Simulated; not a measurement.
# SrO6B2Sn, a composed functional: a self-consistent calculation at fixed positions

Program: an electronic-structure code (development build), plane waves with its own PAW datasets. The cell is a crystal's, with a point defect. It was generated, and needn't be a real material.

## Input

Lengths are in Å, energies in eV and positions fractional. Keys for the starting density, mixing and convergence are left out.

```yaml
crystal:
  lattice:
    - [2.502554, 4.143827, 0.057922]
    - [-2.314826, 4.035442, -0.046581]
    - [-2.259187, 1.316423, 5.360721]
  atoms:
    - { symbol: Sr, position: [0.007106, 0.996503, 0.000986] }
    - { symbol: O, position: [0.474705, 0.209301, 0.743339] }
    - { symbol: O, position: [0.315518, 0.742648, 0.721382] }
    - { symbol: O, position: [0.972654, 0.583182, 0.740622] }
    - { symbol: O, position: [0.539463, 0.782377, 0.26547] }
    - { symbol: O, position: [0.675462, 0.27361, 0.249738] }
    - { symbol: B, position: [0.062516, 0.421101, 0.259408] }
    - { symbol: O, position: [0.244039, 0.493311, 0.770143] }
    - { symbol: B, position: [0.724446, 0.525426, 0.21726] }
    - { symbol: Sn, position: [0.51422, 0.989223, 0.491355] }
kpoints:
  mp_grid: { grid: [4, 5, 4], shift: [0.5, 0.0, 0.0] }
magnetization:
  spin_polarized: false
scf:
  occupations: { method: fermi_dirac, width: 0.0301 }
  lower_state_search: "off"
hamiltonian:
  pseudopotentials: { kind: paw }
  xc: { exchange: rpw86, correlation: lda }
basis:
  ecutwfc: 420
```

## Result

- Free energy: -13547.2880 eV per cell, -1354.7288 eV per atom (its zero depends on the PAW datasets)
- Energy extrapolated to zero smearing: -13547.2822 eV per cell
- Valence electrons: 66
- k-points at the start of the run: 40
- Spin: not polarised

Electrons near each atom are the smooth valence density's integral over a sphere (radii in Å: Sr 1.40, O 0.95, B 1.15, Sn 1.40). The spheres may overlap, only waves up to 11 Å⁻¹ are summed, and the values aren't ionic charges.

| Atom | Electrons |
|---|---|
| Sr 1 | 8.22 |
| O 2 | 6.02 |
| O 3 | 6.10 |
| O 4 | 6.43 |
| O 5 | 6.16 |
| O 6 | 6.10 |
| B 7 | 3.32 |
| O 8 | 6.95 |
| B 9 | 6.32 |
| Sn 10 | 13.06 |

Long-wave Fourier components of the smooth valence density, as its integral over the cell times exp(-iG·r), in electrons:

| h k l | d, Å | Re | Im |
|---|---|---|---|
| 0 0 1 | 5.407 | -4.84 | 4.87 |
| 1 0 0 | 4.133 | -11.3 | -1.82 |
| 1 1 0 | 3.962 | -5.65 | 4.18 |
| 0 1 1 | 3.911 | -7.58 | -6.75 |
| 1 0 -1 | 3.692 | 0.30 | -4.73 |
| 0 1 0 | 3.688 | 4.26 | 2.28 |
| 1 1 1 | 3.651 | 1.28 | -2.01 |
| 1 0 1 | 2.986 | 27.0 | 3.53 |
| 1 1 -1 | 2.877 | 23.7 | 3.03 |
| 0 1 2 | 2.821 | 21.3 | 0.03 |
| 0 0 2 | 2.704 | -14.8 | 0.08 |
| 0 1 -1 | 2.582 | -1.47 | 3.26 |
| 1 1 2 | 2.542 | -2.77 | -5.57 |
| 1 0 -2 | 2.527 | 3.01 | 2.94 |

This state isn't known to be the ground state.
